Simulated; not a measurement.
# Sr4H4I4, a composed functional: a self-consistent calculation at fixed positions

Program: an electronic-structure code (development build), plane waves with its own PAW datasets. The cell is a slab in vacuum. It was generated, and needn't be a real material.

## Input

Lengths are in Å, energies in eV and positions fractional. Keys for the starting density, mixing and convergence are left out.

```yaml
crystal:
  lattice:
    - [4.310197, 0.0, 0.0]
    - [0.018869, -4.379722, 0.0]
    - [0.0, 0.0, 32.34421364]
  atoms:
    - { symbol: Sr, position: [0.467875, 0.981993, 0.26279817] }
    - { symbol: Sr, position: [0.484925, 0.01088, 0.51019407] }
    - { symbol: Sr, position: [0.908321, 0.446168, 0.40114523] }
    - { symbol: Sr, position: [0.991159, 0.569752, 0.67719243] }
    - { symbol: H, position: [0.010073, 0.079484, 0.46499037] }
    - { symbol: H, position: [0.019323, 0.128567, 0.7242919] }
    - { symbol: H, position: [0.45056, 0.554265, 0.46819734] }
    - { symbol: H, position: [0.506818, 0.547325, 0.73720184] }
    - { symbol: I, position: [0.501974, 0.04137, 0.39870272] }
    - { symbol: I, position: [0.443245, 0.123241, 0.64802912] }
    - { symbol: I, position: [0.976258, 0.451941, 0.28962154] }
    - { symbol: I, position: [0.909968, 0.515625, 0.54182119] }
kpoints:
  mp_grid: { grid: [4, 4, 1], shift: [0.5, 0.5, 0.0] }
magnetization:
  spin_polarized: false
scf:
  occupations: { method: fermi_dirac, width: 0.0545 }
  lower_state_search: "off"
hamiltonian:
  pseudopotentials: { kind: paw }
  xc: { exchange: { rpbe: 0.47, b88: 0.53 }, correlation: pbe }
efield:
  axis: 3
  dipole_correction: true
basis:
  ecutwfc: 420
```

## Result

- Free energy: -44400.8206 eV per cell, -3700.0684 eV per atom (its zero depends on the PAW datasets)
- Energy extrapolated to zero smearing: -44400.7985 eV per cell
- Valence electrons: 112
- k-points at the start of the run: 8
- Spin: not polarised

Electrons near each atom are the smooth valence density's integral over a sphere (radii in Å: Sr 1.40, H 0.66, I 1.40). The spheres may overlap, only waves up to 11 Å⁻¹ are summed, and the values aren't ionic charges.

| Atom | Electrons |
|---|---|
| Sr 1 | 8.06 |
| Sr 2 | 8.05 |
| Sr 3 | 8.23 |
| Sr 4 | 8.03 |
| H 5 | 0.61 |
| H 6 | 0.53 |
| H 7 | 0.61 |
| H 8 | 0.49 |
| I 9 | 15.33 |
| I 10 | 15.22 |
| I 11 | 15.20 |
| I 12 | 15.21 |

Long-wave Fourier components of the smooth valence density, as the integral over the cell of the density times exp(-iG·r), in electrons:

| h k l | d, Å | Re | Im |
|---|---|---|---|
| 0 0 1 | 32.344 | -69.5 | -13.0 |
| 0 0 2 | 16.172 | -2.81 | 1.74 |
| 0 0 3 | 10.781 | 23.9 | 10.6 |
| 0 0 4 | 8.086 | 0.91 | 1.71 |
| 0 0 5 | 6.469 | -13.0 | -15.2 |
| 0 0 6 | 5.391 | -1.21 | -5.17 |
| 0 0 7 | 4.621 | 7.78 | 45.2 |
| 0 1 0 | 4.380 | -2.91 | -15.0 |
| 0 1 1 | 4.340 | -0.76 | 9.90 |
| 0 1 -1 | 4.340 | 1.89 | 8.26 |
| 1 0 0 | 4.310 | -2.15 | 6.14 |
| 1 0 1 | 4.272 | 7.79 | -9.80 |
| 1 0 -1 | 4.272 | -0.77 | -3.37 |
| 0 1 2 | 4.227 | 3.29 | 5.60 |

This state isn't known to be the ground state.
